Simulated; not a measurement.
# S5In2Au2, BLYP: a self-consistent calculation at fixed positions

Program: an electronic-structure code (development build), plane waves with its own PAW datasets. The cell is a crystal's, with a point defect. It was generated, and needn't be a real material.

## Input

Lengths are in Å, energies in eV and positions fractional. Keys for the starting density, mixing and convergence are left out.

```yaml
crystal:
  lattice:
    - [3.911236, -0.085715, -0.009879]
    - [-2.029849, 3.459863, 0.014438]
    - [-2.019937, 1.225798, 15.893157]
  atoms:
    - { symbol: S, position: [0.606297, 0.442016, 0.812474] }
    - { symbol: S, position: [0.439573, 0.552557, 0.408767] }
    - { symbol: S, position: [0.720728, 0.247185, 0.226593] }
    - { symbol: S, position: [0.967897, 0.035644, 0.018025] }
    - { symbol: S, position: [0.882047, 0.116708, 0.6107] }
    - { symbol: In, position: [0.114994, 0.881835, 0.330314] }
    - { symbol: Au, position: [0.986722, 0.12063, 0.77089] }
    - { symbol: In, position: [0.615913, 0.282108, 0.070721] }
    - { symbol: Au, position: [0.550944, 0.543322, 0.568379] }
kpoints:
  mp_grid: { grid: [5, 5, 2], shift: [0.5, 0.0, 0.0] }
magnetization:
  spin_polarized: false
scf:
  occupations: { method: cold, width: 0.0354 }
  lower_state_search: "off"
hamiltonian:
  pseudopotentials: { kind: paw }
  xc: blyp
basis:
  ecutwfc: 420
```

## Result

- Free energy: -42112.8594 eV per cell, -4679.2066 eV per atom (its zero depends on the PAW datasets)
- Energy extrapolated to zero smearing: -42112.8588 eV per cell
- Valence electrons: 94
- k-points at the start of the run: 26
- Spin: not polarised

Electrons near each atom are the smooth valence density's integral over a sphere (radii in Å: S 1.32, In 1.40, Au 1.40). The spheres may overlap, only waves up to 11 Å⁻¹ are summed, and the values aren't ionic charges.

| Atom | Electrons |
|---|---|
| S 1 | 5.59 |
| S 2 | 5.38 |
| S 3 | 5.31 |
| S 4 | 5.49 |
| S 5 | 5.65 |
| In 6 | 11.40 |
| Au 7 | 18.06 |
| In 8 | 11.67 |
| Au 9 | 18.09 |

Long-wave Fourier components of the smooth valence density, as its integral over the cell times exp(-iG·r), in electrons:

| h k l | d, Å | Re | Im |
|---|---|---|---|
| 0 0 1 | 15.885 | -9.71 | 9.26 |
| 0 0 2 | 7.942 | -4.99 | -7.22 |
| 0 0 3 | 5.295 | 3.31 | -8.52 |
| 0 0 4 | 3.971 | 4.82 | -40.0 |
| 1 -1 -1 | 3.450 | 4.41 | -22.9 |
| 1 -1 0 | 3.418 | 22.4 | -3.16 |
| 0 1 0 | 3.405 | 0.93 | -14.0 |
| 0 1 1 | 3.382 | 19.2 | -15.8 |
| 1 -1 -2 | 3.327 | 1.14 | -4.36 |
| 1 0 0 | 3.322 | 0.14 | 11.6 |
| 1 0 -1 | 3.299 | 12.5 | -0.52 |
| 0 1 -1 | 3.278 | 2.25 | -14.3 |
| 1 -1 1 | 3.243 | -31.1 | 12.9 |
| 0 1 2 | 3.220 | -25.6 | 15.8 |

This state isn't known to be the ground state.
